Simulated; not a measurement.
# KYb2Cl7, r2SCAN +U: a self-consistent calculation at fixed positions

Program: an electronic-structure code (development build), plane waves with its own PAW datasets. The cell is a known structure type with other elements put in, then strained and with its atoms displaced. It was generated, and needn't be a real material.

## Input

Lengths are in Å, energies in eV and positions fractional. Keys for the starting density, mixing and convergence are left out.

```yaml
crystal:
  lattice:
    - [7.831835, -0.067114, 0.012849]
    - [-0.043355, 5.017632, -0.061651]
    - [-3.365681, -0.055659, 6.656109]
  atoms:
    - { symbol: K, position: [0.486514, 0.527708, 0.011532] }
    - { symbol: Yb, position: [0.176473, 0.014535, 0.283405], spin: 1.0 }
    - { symbol: Yb, position: [0.838674, 0.035987, 0.702647], spin: 1.0 }
    - { symbol: Cl, position: [0.54009, 0.00185, 0.29952] }
    - { symbol: Cl, position: [0.466001, 0.024817, 0.683728] }
    - { symbol: Cl, position: [0.153056, 0.994428, 0.965137] }
    - { symbol: Cl, position: [0.810877, 0.028006, 0.002175] }
    - { symbol: Cl, position: [0.210619, 0.480899, 0.278434] }
    - { symbol: Cl, position: [0.793434, 0.52198, 0.701081] }
    - { symbol: Cl, position: [0.000179, 0.91468, 0.478876] }
kpoints:
  mp_grid: { grid: [3, 4, 3], shift: [0.5, 0.0, 0.0] }
magnetization:
  spin_polarized: true
scf:
  occupations: { method: fermi_dirac }
hamiltonian:
  pseudopotentials: { kind: paw }
  xc: r2scan
  hubbard:
    projectors: all-electron-ortho-atomic
    sites: [{ species: Yb, l: f, u_eff: 2.43 }]
basis:
  ecutwfc: 500
```

## Result

- Free energy: -36759.0077 eV per cell, -3675.9008 eV per atom (its zero depends on the PAW datasets)
- Energy extrapolated to zero smearing: -36758.9919 eV per cell
- Valence electrons: 106
- k-points at the start of the run: 19
- Spin: collinear
- Total spin moment of the cell: about 2.0 μB

Electrons near each atom are the smooth valence density's integral over a sphere (radii in Å: K 1.40, Yb 1.40, Cl 1.28). The spheres may overlap, only waves up to 11 Å⁻¹ are summed, and the values aren't ionic charges. The spin moments are the program's own, from other spheres that don't overlap.

| Atom | Electrons | Spin moment, μB |
|---|---|---|
| K 1 | 7.79 | 0.00 |
| Yb 2 | 22.14 | 0.93 |
| Yb 3 | 22.13 | 0.93 |
| Cl 4 | 6.28 | 0.01 |
| Cl 5 | 6.27 | 0.01 |
| Cl 6 | 6.51 | 0.01 |
| Cl 7 | 6.41 | 0.03 |
| Cl 8 | 6.36 | 0.00 |
| Cl 9 | 6.33 | 0.01 |
| Cl 10 | 6.35 | 0.01 |

Long-wave Fourier components of the smooth valence density, as its integral over the cell times exp(-iG·r), in electrons:

| h k l | d, Å | Re | Im |
|---|---|---|---|
| 1 0 0 | 6.993 | 16.6 | -0.78 |
| 0 0 1 | 6.660 | -4.56 | -1.02 |
| 1 0 -1 | 6.500 | 34.2 | -4.04 |
| 0 1 0 | 5.016 | 48.8 | -3.96 |
| 1 -1 0 | 4.128 | 19.4 | 0.93 |
| 0 1 -1 | 4.056 | -13.2 | -0.27 |
| 1 1 0 | 4.025 | 22.6 | -1.00 |
| 1 0 1 | 4.006 | -45.8 | 0.35 |
| 1 -1 -1 | 3.972 | 24.8 | 7.82 |
| 1 1 -1 | 3.970 | 24.8 | -8.16 |
| 0 1 1 | 3.959 | -8.92 | -0.26 |
| 2 0 -1 | 3.902 | 37.8 | -4.17 |
| 1 0 -2 | 3.727 | -27.6 | 1.22 |
| 2 0 0 | 3.497 | -12.6 | 1.62 |

This state isn't known to be the ground state.
